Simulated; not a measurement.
# Rb5H5Mn2Au, PBE: a self-consistent calculation at fixed positions

Program: an electronic-structure code (development build), plane waves with its own PAW datasets. The cell is a stack of two films. It was generated, and needn't be a real material.

## Input

Lengths are in Å, energies in eV and positions fractional. Keys for the starting density, mixing and convergence are left out.

```yaml
crystal:
  lattice:
    - [3.854545, -0.006597, -0.014138]
    - [-1.089075, 3.471881, 0.023961]
    - [-0.094187, 0.144002, 24.877322]
  atoms:
    - { symbol: Rb, position: [0.688887, 0.655653, 0.126121] }
    - { symbol: Rb, position: [0.306238, 0.900175, 0.290689] }
    - { symbol: Rb, position: [0.976769, 0.328243, 0.443138] }
    - { symbol: Rb, position: [0.688535, 0.637822, 0.615279] }
    - { symbol: Rb, position: [0.384043, 0.964134, 0.776113] }
    - { symbol: H, position: [0.252264, 0.926427, 0.046472] }
    - { symbol: H, position: [0.943929, 0.291149, 0.201926] }
    - { symbol: H, position: [0.634843, 0.639927, 0.355476] }
    - { symbol: H, position: [0.268618, 0.910844, 0.534657] }
    - { symbol: H, position: [0.036283, 0.324271, 0.695256] }
    - { symbol: Mn, position: [0.474181, 0.681454, 0.862587] }
    - { symbol: Mn, position: [0.949526, 0.123701, 0.903849] }
    - { symbol: Au, position: [0.365202, 0.589865, 0.949711] }
kpoints:
  mp_grid: { grid: [5, 5, 1], shift: [0.0, 0.5, 0.0] }
magnetization:
  spin_polarized: false
scf:
  occupations: { method: fermi_dirac }
  lower_state_search: "off"
hamiltonian:
  pseudopotentials: { kind: paw }
  xc: pbe
basis:
  ecutwfc: 420
```

## Result

- Free energy: -37355.2272 eV per cell, -2873.4790 eV per atom (its zero depends on the PAW datasets)
- Energy extrapolated to zero smearing: -37355.0768 eV per cell
- Valence electrons: 99
- k-points at the start of the run: 13
- Spin: not polarised

Electrons near each atom are the smooth valence density's integral over a sphere (radii in Å: Rb 1.40, H 0.66, Mn 1.40, Au 1.40). The spheres may overlap, only waves up to 11 Å⁻¹ are summed, and the values aren't ionic charges.

| Atom | Electrons |
|---|---|
| Rb 1 | 7.46 |
| Rb 2 | 7.48 |
| Rb 3 | 7.45 |
| Rb 4 | 7.46 |
| Rb 5 | 7.56 |
| H 6 | 0.53 |
| H 7 | 0.59 |
| H 8 | 0.61 |
| H 9 | 0.58 |
| H 10 | 0.59 |
| Mn 11 | 14.76 |
| Mn 12 | 14.50 |
| Au 13 | 17.98 |

Long-wave Fourier components of the smooth valence density, as its integral over the cell times exp(-iG·r), in electrons:

| h k l | d, Å | Re | Im |
|---|---|---|---|
| 0 0 1 | 24.876 | 29.7 | 21.4 |
| 0 0 2 | 12.438 | 9.58 | 33.3 |
| 0 0 3 | 8.292 | -7.58 | 28.1 |
| 0 0 4 | 6.219 | -21.0 | 15.6 |
| 0 0 5 | 4.975 | -16.9 | 3.98 |
| 0 0 6 | 4.146 | -16.5 | 18.5 |
| 1 0 0 | 3.676 | -12.7 | -7.34 |
| 1 0 -1 | 3.638 | -14.1 | 0.15 |
| 1 0 1 | 3.634 | -8.49 | -16.7 |
| 0 0 7 | 3.554 | 2.55 | -9.23 |
| 1 0 -2 | 3.529 | -9.37 | 2.87 |
| 1 0 2 | 3.522 | 20.5 | -2.92 |
| 0 1 0 | 3.470 | -6.95 | 16.7 |
| 0 1 1 | 3.442 | -8.44 | 9.06 |

This state isn't known to be the ground state.
